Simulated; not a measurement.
# B2Co3Lu, PBE: a self-consistent calculation at fixed positions

Program: an electronic-structure code (development build), plane waves with its own PAW datasets. The cell is a known structure type with other elements put in, at an estimated volume. It was generated, and needn't be a real material.

## Input

Lengths are in Å, energies in eV and positions fractional. Keys for the starting density, mixing and convergence are left out.

```yaml
crystal:
  lattice:
    - [2.464424, 4.268504, 0.0]
    - [-2.464424, 4.268504, 0.0]
    - [0.0, 0.0, 3.091731]
  atoms:
    - { symbol: B, position: [0.3333, 0.3334, 0.0] }
    - { symbol: B, position: [0.6666, 0.6667, 0.0] }
    - { symbol: Co, position: [0.5, 0.5, 0.5] }
    - { symbol: Co, position: [0.5, 0.0, 0.5] }
    - { symbol: Co, position: [0.0, 0.5, 0.5] }
    - { symbol: Lu, position: [0.0, 0.0, 0.0] }
kpoints:
  mp_grid: { grid: [4, 4, 6], shift: [0.0, 0.0, 0.0] }
magnetization:
  spin_polarized: false
scf:
  occupations: { method: fermi_dirac }
  lower_state_search: "off"
hamiltonian:
  pseudopotentials: { kind: paw }
  xc: pbe
basis:
  ecutwfc: 420
```

## Result

- Free energy: -30425.8866 eV per cell, -5070.9811 eV per atom (its zero depends on the PAW datasets)
- Energy extrapolated to zero smearing: -30425.8243 eV per cell
- Valence electrons: 82
- k-points at the start of the run: 28
- Spin: not polarised

Electrons near each atom are the smooth valence density's integral over a sphere (radii in Å: B 1.15, Co 1.39, Lu 1.40). The spheres may overlap, only waves up to 11 Å⁻¹ are summed, and the values aren't ionic charges.

| Atom | Electrons |
|---|---|
| B 1 | 3.00 |
| B 2 | 3.00 |
| Co 3 | 17.40 |
| Co 4 | 17.40 |
| Co 5 | 17.40 |
| Lu 6 | 22.99 |

Long-wave Fourier components of the smooth valence density, as its integral over the cell times exp(-iG·r), in electrons:

| h k l | d, Å | Re | Im |
|---|---|---|---|
| 0 1 0 | 4.269 | 3.76 | 0.00 |
| 1 0 0 | 4.269 | 3.76 | 0.00 |
| 1 1 0 | 4.269 | 3.77 | 0.00 |
| 0 0 1 | 3.092 | -18.1 | 0.00 |
| 0 1 1 | 2.504 | 25.6 | 0.00 |
| 0 1 -1 | 2.504 | 25.6 | 0.00 |
| 1 0 1 | 2.504 | 25.6 | 0.00 |
| 1 0 -1 | 2.504 | 25.6 | 0.00 |
| 1 1 1 | 2.504 | 25.6 | 0.00 |
| 1 1 -1 | 2.504 | 25.6 | 0.00 |
| 1 -1 0 | 2.464 | 5.61 | 0.00 |
| 1 2 0 | 2.464 | 5.61 | 0.00 |
| 2 1 0 | 2.464 | 5.61 | 0.00 |
| 0 2 0 | 2.134 | 42.8 | 0.00 |

This state isn't known to be the ground state.
